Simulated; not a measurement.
# Te2SbSr2, a composed functional: a self-consistent calculation at fixed positions

Program: an electronic-structure code (development build), plane waves with its own PAW datasets. The cell is a known structure type with other elements put in, at an estimated volume. It was generated, and needn't be a real material.

## Input

Lengths are in Å, energies in eV and positions fractional. Keys for the starting density, mixing and convergence are left out.

```yaml
crystal:
  lattice:
    - [-2.535381, 3.300232, 5.108685]
    - [5.070762, 0.0, 0.0]
    - [2.535381, 3.300232, -5.108685]
  atoms:
    - { symbol: Te, position: [0.73034, 0.5, 0.73034] }
    - { symbol: Te, position: [0.26966, 0.5, 0.26966] }
    - { symbol: Sb, position: [0.0, 0.0, 0.0] }
    - { symbol: Sr, position: [0.69995, 0.19995, 0.30005] }
    - { symbol: Sr, position: [0.30005, 0.80005, 0.69995] }
kpoints:
  mp_grid: { grid: [3, 4, 3], shift: [0.5, 0.5, 0.5] }
magnetization:
  spin_polarized: false
scf:
  occupations: { method: fermi_dirac, width: 0.0172 }
  lower_state_search: "off"
hamiltonian:
  pseudopotentials: { kind: paw }
  xc: { exchange: { pbe: 0.37, b88: 0.63 }, correlation: pbe }
basis:
  ecutwfc: 420
```

## Result

- Free energy: -27593.1636 eV per cell, -5518.6327 eV per atom (its zero depends on the PAW datasets)
- Energy extrapolated to zero smearing: -27593.1628 eV per cell
- Valence electrons: 67
- k-points at the start of the run: 12
- Spin: not polarised

Electrons near each atom are the smooth valence density's integral over a sphere (radii in Å: Te 1.40, Sb 1.40, Sr 1.40). The spheres may overlap, only waves up to 11 Å⁻¹ are summed, and the values aren't ionic charges.

| Atom | Electrons |
|---|---|
| Te 1 | 14.14 |
| Te 2 | 14.14 |
| Sb 3 | 13.04 |
| Sr 4 | 7.97 |
| Sr 5 | 7.97 |

Long-wave Fourier components of the smooth valence density, as its integral over the cell times exp(-iG·r), in electrons:

| h k l | d, Å | Re | Im |
|---|---|---|---|
| 0 0 1 | 5.544 | 4.62 | 0.00 |
| 1 0 0 | 5.544 | 4.62 | 0.00 |
| 1 0 -1 | 5.109 | 26.8 | 0.00 |
| 0 1 0 | 4.542 | -9.02 | 0.00 |
| 1 -1 -1 | 4.542 | -9.03 | 0.00 |
| 0 1 1 | 4.021 | 1.67 | 0.00 |
| 1 -1 0 | 4.021 | 1.67 | 0.00 |
| 1 0 1 | 3.300 | 0.03 | 0.00 |
| 1 -1 -2 | 3.160 | 19.5 | 0.00 |
| 0 1 -1 | 3.160 | 19.5 | 0.00 |
| 1 1 0 | 3.160 | 19.5 | 0.00 |
| 2 -1 -1 | 3.160 | 19.5 | 0.00 |
| 1 0 -2 | 3.027 | 13.9 | 0.00 |
| 2 0 -1 | 3.027 | 13.9 | 0.00 |

This state isn't known to be the ground state.
